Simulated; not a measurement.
# Si2DyAl2, PBE: a self-consistent calculation at fixed positions

Program: an electronic-structure code (development build), plane waves with its own PAW datasets. The cell is strained, with displaced atoms. It was generated, and needn't be a real material.

## Input

Lengths are in Å, energies in eV and positions fractional. Keys for the starting density, mixing and convergence are left out.

```yaml
crystal:
  lattice:
    - [4.019192, -0.022519, -0.044107]
    - [-2.029098, 3.635108, 0.025539]
    - [-0.069232, 0.006319, 6.583911]
  atoms:
    - { symbol: Si, position: [0.304608, 0.652762, 0.27212] }
    - { symbol: Si, position: [0.662318, 0.351169, 0.72277] }
    - { symbol: Dy, position: [0.010003, 0.9765, 0.02008] }
    - { symbol: Al, position: [0.352995, 0.667744, 0.615588] }
    - { symbol: Al, position: [0.642333, 0.315695, 0.378086] }
kpoints:
  mp_grid: { grid: [5, 5, 3], shift: [0.0, 0.0, 0.0] }
magnetization:
  spin_polarized: false
scf:
  occupations: { method: fermi_dirac }
  lower_state_search: "off"
hamiltonian:
  pseudopotentials: { kind: paw }
  xc: pbe
basis:
  ecutwfc: 420
```

## Result

- Free energy: -12949.4985 eV per cell, -2589.8997 eV per atom (its zero depends on the PAW datasets)
- Energy extrapolated to zero smearing: -12949.0967 eV per cell
- Valence electrons: 34
- k-points at the start of the run: 38
- Spin: not polarised

Electrons near each atom are the smooth valence density's integral over a sphere (radii in Å: Si 1.40, Dy 1.40, Al 1.40). The spheres may overlap, only waves up to 11 Å⁻¹ are summed, and the values aren't ionic charges.

| Atom | Electrons |
|---|---|
| Si 1 | 3.75 |
| Si 2 | 3.66 |
| Dy 3 | 17.93 |
| Al 4 | 2.45 |
| Al 5 | 2.46 |

Long-wave Fourier components of the smooth valence density, as its integral over the cell times exp(-iG·r), in electrons:

| h k l | d, Å | Re | Im |
|---|---|---|---|
| 0 0 1 | 6.583 | 13.5 | -2.32 |
| 0 1 0 | 3.624 | 11.2 | 2.10 |
| 1 -1 0 | 3.531 | 11.4 | -3.13 |
| 1 0 0 | 3.498 | 11.5 | -1.07 |
| 0 0 2 | 3.291 | 10.4 | -3.49 |
| 0 1 1 | 3.177 | 15.2 | 0.26 |
| 0 1 -1 | 3.172 | 12.0 | 3.68 |
| 1 -1 -1 | 3.137 | 12.1 | -1.39 |
| 1 0 -1 | 3.112 | 15.3 | 1.04 |
| 1 -1 1 | 3.086 | 14.1 | -3.92 |
| 1 0 1 | 3.066 | 11.7 | -2.64 |
| 0 1 2 | 2.438 | 11.0 | -1.13 |
| 0 1 -2 | 2.434 | 10.5 | 4.12 |
| 1 -1 -2 | 2.432 | 11.2 | 0.55 |

This state isn't known to be the ground state.
